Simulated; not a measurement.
# Rh2Ga2Nd, r2SCAN: a self-consistent calculation at fixed positions

Program: an electronic-structure code (development build), plane waves with its own PAW datasets. The cell is a known structure type with other elements put in, at an estimated volume. It was generated, and needn't be a real material.

## Input

Lengths are in Å, energies in eV and positions fractional. Keys for the starting density, mixing and convergence are left out.

```yaml
crystal:
  lattice:
    - [2.1538312, 3.73054334, 0.0]
    - [-2.1538312, 3.73054334, 0.0]
    - [0.0, 0.0, 6.89387479]
  atoms:
    - { symbol: Rh, position: [0.3333, 0.3334, 0.26545] }
    - { symbol: Rh, position: [0.6667, 0.6666, 0.73455] }
    - { symbol: Ga, position: [0.3333, 0.3334, 0.6423] }
    - { symbol: Ga, position: [0.6667, 0.6666, 0.3577] }
    - { symbol: Nd, position: [0.0, 0.0, 0.0] }
kpoints:
  mp_grid: { grid: [5, 5, 3], shift: [0.0, 0.0, 0.5] }
magnetization:
  spin_polarized: false
scf:
  occupations: { method: fermi_dirac }
  lower_state_search: standard
hamiltonian:
  pseudopotentials: { kind: paw }
  xc: r2scan
basis:
  ecutwfc: 500
```

## Result

- Free energy: -27756.0716 eV per cell, -5551.2143 eV per atom (its zero depends on the PAW datasets)
- Energy extrapolated to zero smearing: -27755.8727 eV per cell
- Valence electrons: 74
- k-points at the start of the run: 24
- Spin: not polarised

Electrons near each atom are the smooth valence density's integral over a sphere (radii in Å: Rh 1.40, Ga 1.40, Nd 1.40). The spheres may overlap, only waves up to 11 Å⁻¹ are summed, and the values aren't ionic charges.

| Atom | Electrons |
|---|---|
| Rh 1 | 16.34 |
| Rh 2 | 16.34 |
| Ga 3 | 12.05 |
| Ga 4 | 12.05 |
| Nd 5 | 11.45 |

Long-wave Fourier components of the smooth valence density, as its integral over the cell times exp(-iG·r), in electrons:

| h k l | d, Å | Re | Im |
|---|---|---|---|
| 0 0 1 | 6.894 | -6.22 | 0.00 |
| 0 1 0 | 3.731 | -14.4 | 0.00 |
| 1 1 0 | 3.731 | -14.4 | 0.00 |
| 1 0 0 | 3.731 | -14.4 | 0.00 |
| 0 0 2 | 3.447 | -20.0 | 0.00 |
| 0 1 1 | 3.281 | 7.18 | 0.00 |
| 0 1 -1 | 3.281 | 21.3 | 0.00 |
| 1 1 1 | 3.281 | 21.3 | 0.00 |
| 1 1 -1 | 3.281 | 7.17 | 0.00 |
| 1 0 1 | 3.281 | 7.17 | 0.00 |
| 1 0 -1 | 3.281 | 21.3 | 0.00 |
| 0 1 2 | 2.532 | 5.10 | 0.00 |
| 0 1 -2 | 2.532 | 26.7 | 0.00 |
| 1 1 2 | 2.532 | 26.7 | 0.00 |

This state isn't known to be the ground state.
